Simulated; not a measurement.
# Nd2Cu2Si2, PBE: a self-consistent calculation at fixed positions

Program: an electronic-structure code (development build), plane waves with its own PAW datasets. The cell is a known structure type with other elements put in, at an estimated volume. It was generated, and needn't be a real material.

## Input

Lengths are in Å, energies in eV and positions fractional. Keys for the starting density, mixing and convergence are left out.

```yaml
crystal:
  lattice:
    - [4.21579477, 0.0, 0.0]
    - [-2.10789788, 3.65098703, 0.0]
    - [0.0, 0.0, 8.05992773]
  atoms:
    - { symbol: Nd, position: [0.0, 0.0, 0.0], spin: 3.0 }
    - { symbol: Nd, position: [0.0, 0.0, 0.5], spin: -3.0 }
    - { symbol: Cu, position: [0.3333, 0.6667, 0.25], spin: 1.0 }
    - { symbol: Cu, position: [0.6666, 0.3333, 0.75], spin: -1.0 }
    - { symbol: Si, position: [0.3333, 0.6667, 0.75] }
    - { symbol: Si, position: [0.6666, 0.3333, 0.25] }
kpoints:
  mp_grid: { grid: [5, 5, 3], shift: [0.0, 0.0, 0.0] }
magnetization:
  spin_polarized: true
scf:
  occupations: { method: fermi_dirac, width: 0.0449 }
hamiltonian:
  pseudopotentials: { kind: paw }
  xc: pbe
basis:
  ecutwfc: 420
```

## Result

- Free energy: -29187.3387 eV per cell, -4864.5564 eV per atom (its zero depends on the PAW datasets)
- Energy extrapolated to zero smearing: -29187.3234 eV per cell
- Valence electrons: 74
- k-points at the start of the run: 38
- Spin: collinear
- Total spin moment of the cell: about 0.0 μB

Electrons near each atom are the smooth valence density's integral over a sphere (radii in Å: Nd 1.40, Cu 1.40, Si 1.40). The spheres may overlap, only waves up to 11 Å⁻¹ are summed, and the values aren't ionic charges. The spin moments are the program's own, from other spheres that don't overlap.

| Atom | Electrons | Spin moment, μB |
|---|---|---|
| Nd 1 | 11.54 | 3.21 |
| Nd 2 | 11.54 | -3.21 |
| Cu 3 | 18.66 | 0.00 |
| Cu 4 | 18.66 | 0.00 |
| Si 5 | 3.42 | 0.00 |
| Si 6 | 3.42 | 0.00 |

Long-wave Fourier components of the smooth valence density, as its integral over the cell times exp(-iG·r), in electrons:

| h k l | d, Å | Re | Im |
|---|---|---|---|
| 0 0 2 | 4.030 | -18.9 | 0.00 |
| 0 1 0 | 3.651 | -1.29 | 0.00 |
| 1 -1 0 | 3.651 | -1.30 | -0.01 |
| 1 0 0 | 3.651 | -1.30 | -0.01 |
| 0 1 1 | 3.326 | 23.8 | 0.00 |
| 0 1 -1 | 3.326 | -23.8 | 0.00 |
| 1 -1 1 | 3.326 | 23.8 | 0.01 |
| 1 -1 -1 | 3.326 | -23.8 | -0.01 |
| 1 0 1 | 3.326 | -23.8 | -0.01 |
| 1 0 -1 | 3.326 | 23.8 | 0.01 |
| 0 1 2 | 2.706 | 26.0 | 0.00 |
| 0 1 -2 | 2.706 | 26.0 | 0.00 |
| 1 -1 2 | 2.706 | 26.0 | 0.00 |
| 1 -1 -2 | 2.706 | 26.0 | 0.00 |

This state isn't known to be the ground state. An open f shell has many self-consistent states, and a run often ends in a higher one.
